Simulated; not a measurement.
# Ge2Ni2Pr, PBE +U: a self-consistent calculation at fixed positions

Program: an electronic-structure code (development build), plane waves with its own PAW datasets. The cell matches entry 1526936 of the Crystallography Open Database, at 0.974 times its volume per atom.

## Input

Lengths are in Å, energies in eV and positions fractional. Keys for the starting density, mixing and convergence are left out.

```yaml
crystal:
  lattice:
    - [-2.04709838, 2.04709838, 4.87239154]
    - [2.04709838, -2.04709838, 4.87239154]
    - [2.04709838, 2.04709838, -4.87239154]
  atoms:
    - { symbol: Ge, position: [0.369, 0.369, 0.0], spin: 0.0 }
    - { symbol: Ge, position: [0.631, 0.631, 0.0], spin: 0.0 }
    - { symbol: Ni, position: [0.25, 0.75, 0.5], spin: 2.0 }
    - { symbol: Ni, position: [0.75, 0.25, 0.5], spin: 2.0 }
    - { symbol: Pr, position: [0.0, 0.0, 0.0], spin: 2.0 }
kpoints:
  mp_grid: { grid: [5, 5, 6], shift: [0.5, 0.5, 0.5] }
magnetization:
  spin_polarized: true
scf:
  occupations: { method: fermi_dirac, width: 0.052 }
hamiltonian:
  pseudopotentials: { kind: paw }
  xc: pbe
  hubbard:
    projectors: all-electron-ortho-atomic
    sites:
      - { species: Ni, l: d, u_eff: 6.63 }
      - { species: Pr, l: f, u_eff: 6.57 }
basis:
  ecutwfc: 420
```

## Result

- Free energy: -27200.7474 eV per cell, -5440.1495 eV per atom (its zero depends on the PAW datasets)
- Energy extrapolated to zero smearing: -27200.7423 eV per cell
- Valence electrons: 77
- k-points at the start of the run: 45
- Spin: collinear
- Total spin moment of the cell: about 3.6 μB

Electrons near each atom are the smooth valence density's integral over a sphere (radii in Å: Ge 1.40, Ni 1.38, Pr 1.40). The spheres may overlap, only waves up to 11 Å⁻¹ are summed, and the values aren't ionic charges. The spin moments are the program's own, from other spheres that don't overlap.

| Atom | Electrons | Spin moment, μB |
|---|---|---|
| Ge 1 | 13.32 | -0.01 |
| Ge 2 | 13.32 | -0.01 |
| Ni 3 | 17.86 | 0.77 |
| Ni 4 | 17.86 | 0.77 |
| Pr 5 | 10.56 | 2.02 |

Long-wave Fourier components of the smooth valence density, as its integral over the cell times exp(-iG·r), in electrons:

| h k l | d, Å | Re | Im |
|---|---|---|---|
| 1 1 -1 | 4.872 | -24.8 | 0.00 |
| 0 1 0 | 3.775 | -7.44 | 0.00 |
| 0 1 -1 | 3.775 | -7.44 | 0.00 |
| 1 0 0 | 3.775 | -7.44 | 0.00 |
| 1 0 -1 | 3.775 | -7.44 | 0.00 |
| 0 0 1 | 2.895 | -2.71 | 0.00 |
| 1 -1 0 | 2.895 | -2.73 | 0.00 |
| 1 2 -2 | 2.545 | 17.9 | 0.00 |
| 1 2 -1 | 2.545 | 17.9 | 0.00 |
| 2 1 -2 | 2.545 | 17.9 | 0.00 |
| 2 1 -1 | 2.545 | 17.9 | 0.00 |
| 0 2 -1 | 2.489 | 27.4 | 0.00 |
| 1 1 0 | 2.489 | 27.4 | 0.00 |
| 1 1 -2 | 2.489 | 27.4 | 0.00 |

A later search on this cell and these settings reached a lower state, so the state above isn't the ground state. An open f shell has many self-consistent states, and a run often ends in a higher one.
